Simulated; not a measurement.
# B6Th, r2SCAN: a self-consistent calculation at fixed positions

Program: an electronic-structure code (development build), plane waves with its own PAW datasets. The cell is strained, with displaced atoms. It was generated, and needn't be a real material.

## Input

Lengths are in Å, energies in eV and positions fractional. Keys for the starting density, mixing and convergence are left out.

```yaml
crystal:
  lattice:
    - [4.1505, -0.0799, -0.041651]
    - [-0.0799, 4.143695, 0.022907]
    - [-0.041651, 0.022907, 4.111428]
  atoms:
    - { symbol: B, position: [0.199593, 0.500554, 0.495165] }
    - { symbol: B, position: [0.507327, 0.199518, 0.50553] }
    - { symbol: B, position: [0.793444, 0.498899, 0.496013] }
    - { symbol: B, position: [0.491488, 0.796052, 0.493434] }
    - { symbol: B, position: [0.509988, 0.493807, 0.203535] }
    - { symbol: B, position: [0.502607, 0.491714, 0.802653] }
    - { symbol: Th, position: [0.006631, 0.004528, 0.002203] }
kpoints:
  mp_grid: { grid: [4, 4, 5], shift: [0.5, 0.5, 0.0] }
magnetization:
  spin_polarized: false
scf:
  occupations: { method: fermi_dirac }
  lower_state_search: "off"
hamiltonian:
  pseudopotentials: { kind: paw }
  xc: r2scan
basis:
  ecutwfc: 500
```

## Result

- Free energy: -14187.3037 eV per cell, -2026.7577 eV per atom (its zero depends on the PAW datasets)
- Energy extrapolated to zero smearing: -14187.2651 eV per cell
- Valence electrons: 30
- k-points at the start of the run: 40
- Spin: not polarised

Electrons near each atom are the smooth valence density's integral over a sphere (radii in Å: B 1.15, Th 1.40). The spheres may overlap, only waves up to 11 Å⁻¹ are summed, and the values aren't ionic charges.

| Atom | Electrons |
|---|---|
| B 1 | 3.60 |
| B 2 | 3.68 |
| B 3 | 3.71 |
| B 4 | 3.64 |
| B 5 | 3.74 |
| B 6 | 3.63 |
| Th 7 | 8.50 |

Long-wave Fourier components of the smooth valence density, as its integral over the cell times exp(-iG·r), in electrons:

| h k l | d, Å | Re | Im |
|---|---|---|---|
| 1 0 0 | 4.148 | -0.66 | -0.09 |
| 0 1 0 | 4.141 | -0.63 | -0.36 |
| 0 0 1 | 4.111 | -0.58 | -0.24 |
| 1 -1 0 | 2.988 | 4.74 | -0.32 |
| 1 0 -1 | 2.949 | 4.69 | -0.09 |
| 0 1 1 | 2.933 | 4.79 | -0.10 |
| 0 1 -1 | 2.902 | 4.43 | -0.21 |
| 1 0 1 | 2.891 | 4.57 | -0.17 |
| 1 1 0 | 2.876 | 4.63 | -0.27 |
| 1 -1 -1 | 2.443 | 4.25 | -0.03 |
| 1 -1 1 | 2.392 | 4.05 | -0.09 |
| 1 1 -1 | 2.364 | 3.76 | -0.07 |
| 1 1 1 | 2.349 | 3.42 | -0.14 |
| 2 0 0 | 2.074 | 2.73 | -0.25 |

This state isn't known to be the ground state.
